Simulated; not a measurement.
# GeNiMn, HSE06: a self-consistent calculation at fixed positions

Program: an electronic-structure code (development build), plane waves with its own PAW datasets. The cell is a crystal's, with a point defect. It was generated, and needn't be a real material.

## Input

Lengths are in Å, energies in eV and positions fractional. Keys for the starting density, mixing and convergence are left out.

```yaml
crystal:
  lattice:
    - [-0.020729, 2.722343, 2.80944]
    - [2.785419, 0.017623, 2.771089]
    - [2.815415, 2.713988, -0.012373]
  atoms:
    - { symbol: Ge, position: [0.961977, 0.051942, 0.97133] }
    - { symbol: Ni, position: [0.452827, 0.501692, 0.536444] }
    - { symbol: Mn, position: [0.264392, 0.24137, 0.225282] }
kpoints:
  mp_grid: { grid: [3, 3, 3], shift: [0, 0, 0] }
magnetization:
  spin_polarized: false
scf:
  occupations: { method: gaussian, width: 0.0198 }
hamiltonian:
  pseudopotentials: { kind: paw }
  xc: hse06
basis:
  ecutwfc: 420
```

## Result

The hybrid ran on the mesh above. Its free energy and density were then corrected to a 6×6×6 mesh, by adding the change that a PBE run showed between the two meshes.

- Free energy: -14028.2026 eV per cell, -4676.0675 eV per atom (its zero depends on the PAW datasets)
- Valence electrons: 47
- k-points at the start of the run: 14
- Spin: not polarised

Electrons near each atom are the smooth valence density's integral over a sphere (radii in Å: Ge 1.40, Ni 1.38, Mn 1.40). The spheres may overlap, only waves up to 11 Å⁻¹ are summed, and the values aren't ionic charges.

| Atom | Electrons |
|---|---|
| Ge 1 | 13.22 |
| Ni 2 | 17.84 |
| Mn 3 | 15.06 |

Long-wave Fourier components of the smooth valence density, as its integral over the cell times exp(-iG·r), in electrons:

| h k l | d, Å | Re | Im |
|---|---|---|---|
| 1 0 0 | 3.225 | -4.75 | -12.5 |
| 0 0 1 | 3.212 | -2.15 | -5.70 |
| 1 1 1 | 3.195 | -5.35 | 10.8 |
| 0 1 0 | 3.167 | -3.94 | -13.8 |
| 0 1 1 | 2.810 | 12.3 | -6.62 |
| 1 1 0 | 2.796 | 11.9 | 3.30 |
| 1 0 1 | 2.709 | 11.4 | 3.93 |
| 1 0 -1 | 2.000 | 23.5 | 3.92 |
| 1 2 1 | 1.964 | 24.5 | 0.05 |
| 2 1 1 | 1.955 | 23.7 | 6.09 |
| 1 1 2 | 1.954 | 24.1 | 2.15 |
| 1 -1 0 | 1.947 | 23.0 | 5.88 |
| 0 1 -1 | 1.937 | 23.5 | -1.97 |
| 0 1 2 | 1.697 | -3.98 | 9.98 |

A later search on this cell and these settings reached a state 28 meV per atom lower, so the state above isn't the ground state.
